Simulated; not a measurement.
# Li2PbSiS4F6AgSn, a composed functional: a self-consistent calculation at fixed positions

Program: an electronic-structure code (development build), plane waves with its own PAW datasets. The cell is a stack of two films. It was generated, and needn't be a real material.

## Input

Lengths are in Å, energies in eV and positions fractional. Keys for the starting density, mixing and convergence are left out.

```yaml
crystal:
  lattice:
    - [5.442195, -0.159942, 0.014195]
    - [-2.588408, 4.97947, -0.085211]
    - [0.025972, -0.160689, 10.078936]
  atoms:
    - { symbol: Li, position: [0.23932, 0.031409, 0.498744] }
    - { symbol: Li, position: [0.943544, 0.361988, 0.241482] }
    - { symbol: Pb, position: [0.59199, 0.652803, 0.36101] }
    - { symbol: Si, position: [0.249466, 0.951159, 0.09602] }
    - { symbol: S, position: [0.478489, 0.130941, 0.264181] }
    - { symbol: S, position: [0.073895, 0.630456, 0.45981] }
    - { symbol: S, position: [0.22106, 0.601974, 0.064979] }
    - { symbol: S, position: [0.912374, 0.948244, 0.127248] }
    - { symbol: F, position: [0.488354, 0.628979, 0.741422] }
    - { symbol: F, position: [0.824672, 0.624267, 0.952067] }
    - { symbol: F, position: [0.85582, 0.181921, 0.71593] }
    - { symbol: F, position: [0.518461, 0.977526, 0.942849] }
    - { symbol: F, position: [0.117386, 0.845006, 0.722362] }
    - { symbol: F, position: [0.215873, 0.31146, 0.94963] }
    - { symbol: Ag, position: [0.144668, 0.577091, 0.842312] }
    - { symbol: Sn, position: [0.86229, 0.910896, 0.650437] }
kpoints:
  mp_grid: { grid: [4, 4, 2], shift: [0.0, 0.5, 0.0] }
magnetization:
  spin_polarized: false
scf:
  occupations: { method: fermi_dirac }
  lower_state_search: "off"
hamiltonian:
  pseudopotentials: { kind: paw }
  xc: { exchange: slater, correlation: lda }
basis:
  ecutwfc: 420
```

## Result

- Free energy: -34185.4330 eV per cell, -2136.5896 eV per atom (its zero depends on the PAW datasets)
- Energy extrapolated to zero smearing: -34185.3147 eV per cell
- Valence electrons: 123
- k-points at the start of the run: 16
- Spin: not polarised

Electrons near each atom are the smooth valence density's integral over a sphere (radii in Å: Li 1.40, Pb 1.40, Si 1.40, S 1.32, F 0.96, Ag 1.40, Sn 1.40). The spheres may overlap, only waves up to 11 Å⁻¹ are summed, and the values aren't ionic charges.

| Atom | Electrons |
|---|---|
| Li 1 | 3.22 |
| Li 2 | 3.09 |
| Pb 3 | 11.91 |
| Si 4 | 4.82 |
| S 5 | 5.48 |
| S 6 | 5.29 |
| S 7 | 5.72 |
| S 8 | 5.50 |
| F 9 | 6.69 |
| F 10 | 6.59 |
| F 11 | 6.91 |
| F 12 | 6.61 |
| F 13 | 6.86 |
| F 14 | 6.66 |
| Ag 15 | 18.43 |
| Sn 16 | 13.79 |

Long-wave Fourier components of the smooth valence density, as its integral over the cell times exp(-iG·r), in electrons:

| h k l | d, Å | Re | Im |
|---|---|---|---|
| 0 0 1 | 10.075 | 13.9 | 24.8 |
| 0 0 2 | 5.037 | -11.3 | 14.0 |
| 0 1 0 | 4.899 | -6.23 | 28.2 |
| 1 -1 0 | 4.764 | -0.95 | 12.6 |
| 1 0 0 | 4.755 | 14.6 | -6.13 |
| 0 1 -1 | 4.462 | 0.69 | -2.48 |
| 0 1 1 | 4.352 | -18.5 | -5.19 |
| 1 -1 1 | 4.341 | -25.9 | -3.15 |
| 1 0 -1 | 4.318 | -3.04 | -33.1 |
| 1 0 1 | 4.283 | 9.14 | 4.43 |
| 1 -1 -1 | 4.273 | -3.84 | 9.77 |
| 0 1 -2 | 3.569 | 4.85 | 26.1 |
| 1 -1 2 | 3.497 | -1.39 | -22.0 |
| 1 0 -2 | 3.476 | -13.4 | 7.05 |

This state isn't known to be the ground state.
